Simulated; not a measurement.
# Se6Al4Sn2, PBE with spin-orbit coupling: a self-consistent calculation at fixed positions

Program: an electronic-structure code (development build), plane waves with its own PAW datasets. The cell is a known structure type with other elements put in, at an estimated volume. It was generated, and needn't be a real material.

## Input

Lengths are in Å, energies in eV and positions fractional. Keys for the starting density, mixing and convergence are left out.

```yaml
crystal:
  lattice:
    - [0.0, 6.640688, 0.0]
    - [6.502933, -3.320344, 0.0]
    - [1.575315, 3.320344, -8.036059]
  atoms:
    - { symbol: Se, position: [0.9242, 0.1219, 0.2735] }
    - { symbol: Se, position: [0.0758, 0.8781, 0.7265] }
    - { symbol: Se, position: [0.2547, 0.5, 0.5] }
    - { symbol: Se, position: [0.7453, 0.5, 0.5] }
    - { symbol: Al, position: [0.2186, 0.3031, 0.8659] }
    - { symbol: Al, position: [0.7814, 0.6969, 0.1341] }
    - { symbol: Sn, position: [0.0671, 0.4465, 0.3123] }
    - { symbol: Sn, position: [0.9329, 0.5535, 0.6877] }
    - { symbol: Al, position: [0.6264, 0.9348, 0.682] }
    - { symbol: Al, position: [0.3736, 0.0652, 0.318] }
    - { symbol: Se, position: [0.3019, 0.6898, 0.086] }
    - { symbol: Se, position: [0.6981, 0.3102, 0.914] }
kpoints:
  mp_grid: { grid: [4, 3, 3], shift: [0.5, 0.0, 0.0] }
magnetization:
  noncollinear: true
  spin_orbit: true
scf:
  occupations: { method: cold, width: 0.0219 }
hamiltonian:
  pseudopotentials: { kind: paw_fr }
  xc: pbe
basis:
  ecutwfc: 420
```

## Result

- Free energy: -47011.6809 eV per cell, -3917.6401 eV per atom (its zero depends on the PAW datasets)
- Energy extrapolated to zero smearing: -47011.6809 eV per cell
- Valence electrons: 136
- k-points at the start of the run: 18
- Spin: spinor wavefunctions, with every site's spin moment under 0.01 μB

Electrons near each atom are the smooth valence density's integral over a sphere (radii in Å: Se 1.40, Al 1.40, Sn 1.40). The spheres may overlap, only waves up to 11 Å⁻¹ are summed, and the values aren't ionic charges.

| Atom | Electrons |
|---|---|
| Se 1 | 15.25 |
| Se 2 | 15.25 |
| Se 3 | 15.34 |
| Se 4 | 15.34 |
| Al 5 | 1.51 |
| Al 6 | 1.51 |
| Sn 7 | 13.10 |
| Sn 8 | 13.10 |
| Al 9 | 1.48 |
| Al 10 | 1.48 |
| Se 11 | 15.23 |
| Se 12 | 15.23 |

Long-wave Fourier components of the smooth valence density, as its integral over the cell times exp(-iG·r), in electrons:

| h k l | d, Å | Re | Im |
|---|---|---|---|
| 0 0 1 | 8.036 | -17.2 | 0.00 |
| 0 1 0 | 6.381 | -39.2 | 0.00 |
| 1 0 1 | 5.697 | -26.8 | 0.00 |
| 1 -1 0 | 5.697 | -26.8 | 0.00 |
| 0 1 1 | 5.544 | 10.8 | 0.00 |
| 1 0 0 | 5.379 | 34.2 | 0.00 |
| 1 -1 1 | 5.379 | 34.2 | 0.00 |
| 0 1 -1 | 4.586 | 32.5 | 0.00 |
| 1 0 2 | 4.151 | -54.6 | 0.00 |
| 1 -1 -1 | 4.151 | -54.6 | 0.00 |
| 0 0 2 | 4.018 | -2.46 | 0.00 |
| 1 0 -1 | 3.799 | -7.31 | 0.00 |
| 1 -1 2 | 3.799 | -7.31 | 0.00 |
| 0 1 2 | 3.740 | -2.52 | 0.00 |

This state isn't known to be the ground state.
